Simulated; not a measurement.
# BrBi2C4Tm, PBE: a self-consistent calculation at fixed positions

Program: an electronic-structure code (development build), plane waves with its own PAW datasets. The cell is a known structure type with other elements put in, at an estimated volume. It was generated, and needn't be a real material.

## Input

Lengths are in Å, energies in eV and positions fractional. Keys for the starting density, mixing and convergence are left out.

```yaml
crystal:
  lattice:
    - [3.89161028, 0.0, 0.0]
    - [0.0, 3.89161028, 0.0]
    - [0.0, 0.0, 9.2313132]
  atoms:
    - { symbol: Br, position: [0.0, 0.0, 0.5], spin: 0.0 }
    - { symbol: Bi, position: [0.5, 0.5, 0.7293], spin: 0.0 }
    - { symbol: Bi, position: [0.5, 0.5, 0.2707], spin: 0.0 }
    - { symbol: C, position: [0.5, 0.0, 0.851], spin: 0.0 }
    - { symbol: C, position: [0.0, 0.5, 0.851], spin: 0.0 }
    - { symbol: C, position: [0.5, 0.0, 0.149], spin: 0.0 }
    - { symbol: C, position: [0.0, 0.5, 0.149], spin: 0.0 }
    - { symbol: Tm, position: [0.0, 0.0, 0.0], spin: 2.0 }
kpoints:
  mp_grid: { grid: [5, 5, 2], shift: [0.5, 0.5, 0.0] }
magnetization:
  spin_polarized: true
scf:
  occupations: { method: fermi_dirac }
hamiltonian:
  pseudopotentials: { kind: paw }
  xc: pbe
basis:
  ecutwfc: 420
```

## Result

- Free energy: -41479.3349 eV per cell, -5184.9169 eV per atom (its zero depends on the PAW datasets)
- Energy extrapolated to zero smearing: -41479.1909 eV per cell
- Valence electrons: 76
- k-points at the start of the run: 26 (the crystal's symmetry wasn't imposed)
- Spin: collinear
- Total spin moment of the cell: about 1.1 μB

Electrons near each atom are the smooth valence density's integral over a sphere (radii in Å: Br 1.40, Bi 1.40, C 1.06, Tm 1.40). The spheres may overlap, only waves up to 11 Å⁻¹ are summed, and the values aren't ionic charges. The spin moments are the program's own, from other spheres that don't overlap.

| Atom | Electrons | Spin moment, μB |
|---|---|---|
| Br 1 | 6.05 | -0.01 |
| Bi 2 | 13.00 | 0.00 |
| Bi 3 | 13.00 | 0.00 |
| C 4 | 3.58 | -0.06 |
| C 5 | 3.58 | -0.06 |
| C 6 | 3.58 | -0.06 |
| C 7 | 3.58 | -0.06 |
| Tm 8 | 21.24 | 1.36 |

Long-wave Fourier components of the smooth valence density, as its integral over the cell times exp(-iG·r), in electrons:

| h k l | d, Å | Re | Im |
|---|---|---|---|
| 0 0 1 | 9.231 | 20.8 | 0.00 |
| 0 0 2 | 4.616 | -1.06 | 0.00 |
| 0 1 0 | 3.892 | 2.41 | 0.00 |
| 1 0 0 | 3.892 | 2.41 | 0.00 |
| 0 1 1 | 3.586 | 15.9 | 0.00 |
| 0 1 -1 | 3.586 | 15.9 | 0.00 |
| 1 0 1 | 3.586 | 15.9 | 0.00 |
| 1 0 -1 | 3.586 | 15.9 | 0.00 |
| 0 0 3 | 3.077 | 10.1 | 0.00 |
| 0 1 2 | 2.975 | 33.5 | 0.00 |
| 0 1 -2 | 2.975 | 33.5 | 0.00 |
| 1 0 2 | 2.975 | 33.5 | 0.00 |
| 1 0 -2 | 2.975 | 33.5 | 0.00 |
| 1 1 0 | 2.752 | 23.0 | 0.00 |

This state isn't known to be the ground state. An open f shell has many self-consistent states, and a run often ends in a higher one.
